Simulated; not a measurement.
# P2Fe2Se6, r2SCAN: a self-consistent calculation at fixed positions

Program: an electronic-structure code (development build), plane waves with its own PAW datasets. The cell matches entry 1527653 of the Crystallography Open Database, at 1.042 times its volume per atom.

## Input

Lengths are in Å, energies in eV and positions fractional. Keys for the starting density, mixing and convergence are left out.

```yaml
crystal:
  lattice:
    - [6.350636, 0.0, 0.0]
    - [-3.175318, 5.499813, 0.0]
    - [-3.175318, 1.833271, 6.690215]
  atoms:
    - { symbol: P, position: [0.5569, 0.4431, 0.6707] }
    - { symbol: Fe, position: [0.8313, 0.1687, 0.4939] }
    - { symbol: Fe, position: [0.1658, 0.8342, 0.4974] }
    - { symbol: Se, position: [0.5697, 0.0582, 0.7438] }
    - { symbol: Se, position: [0.9418, 0.7677, 0.7438] }
    - { symbol: Se, position: [0.2323, 0.4303, 0.7438] }
    - { symbol: P, position: [0.4437, 0.5563, 0.3311] }
    - { symbol: Se, position: [0.4115, 0.917, 0.24] }
    - { symbol: Se, position: [0.083, 0.2545, 0.24] }
    - { symbol: Se, position: [0.7455, 0.5885, 0.24] }
kpoints:
  mp_grid: { grid: [4, 4, 3], shift: [0.0, 0.0, 0.0] }
magnetization:
  spin_polarized: false
scf:
  occupations: { method: gaussian, width: 0.012 }
  lower_state_search: "off"
hamiltonian:
  pseudopotentials: { kind: paw }
  xc: r2scan
basis:
  ecutwfc: 500
```

## Result

- Free energy: -43358.4732 eV per cell, -4335.8473 eV per atom (its zero depends on the PAW datasets)
- Energy extrapolated to zero smearing: -43358.4732 eV per cell
- Valence electrons: 138
- k-points at the start of the run: 26
- Spin: not polarised

Electrons near each atom are the smooth valence density's integral over a sphere (radii in Å: P 1.39, Fe 1.40, Se 1.40). The spheres may overlap, only waves up to 11 Å⁻¹ are summed, and the values aren't ionic charges.

| Atom | Electrons |
|---|---|
| P 1 | 4.71 |
| Fe 2 | 15.16 |
| Fe 3 | 15.29 |
| Se 4 | 14.98 |
| Se 5 | 14.98 |
| Se 6 | 14.98 |
| P 7 | 5.07 |
| Se 8 | 15.07 |
| Se 9 | 15.07 |
| Se 10 | 15.07 |

Long-wave Fourier components of the smooth valence density, as the integral over the cell of the density times exp(-iG·r), in electrons:

| h k l | d, Å | Re | Im |
|---|---|---|---|
| 0 0 1 | 6.690 | -32.3 | -0.77 |
| 0 1 0 | 5.304 | 9.40 | 3.19 |
| 1 0 0 | 5.304 | 9.40 | -3.19 |
| 1 -1 -1 | 5.304 | 9.40 | 3.19 |
| 0 1 1 | 4.823 | -11.7 | 1.68 |
| 1 0 -1 | 4.823 | -11.7 | -1.68 |
| 1 -1 0 | 4.823 | -11.7 | 1.68 |
| 1 0 1 | 3.707 | -9.35 | 1.49 |
| 1 -1 -2 | 3.707 | -9.35 | -1.49 |
| 0 1 -1 | 3.707 | -9.35 | -1.49 |
| 0 0 2 | 3.345 | -46.8 | -5.74 |
| 0 1 2 | 3.242 | 11.8 | -2.25 |
| 1 0 -2 | 3.242 | 11.8 | 2.25 |
| 1 -1 1 | 3.242 | 11.8 | -2.25 |

This state isn't known to be the ground state. Spin polarisation was switched off, and a magnetic state may lie much lower.
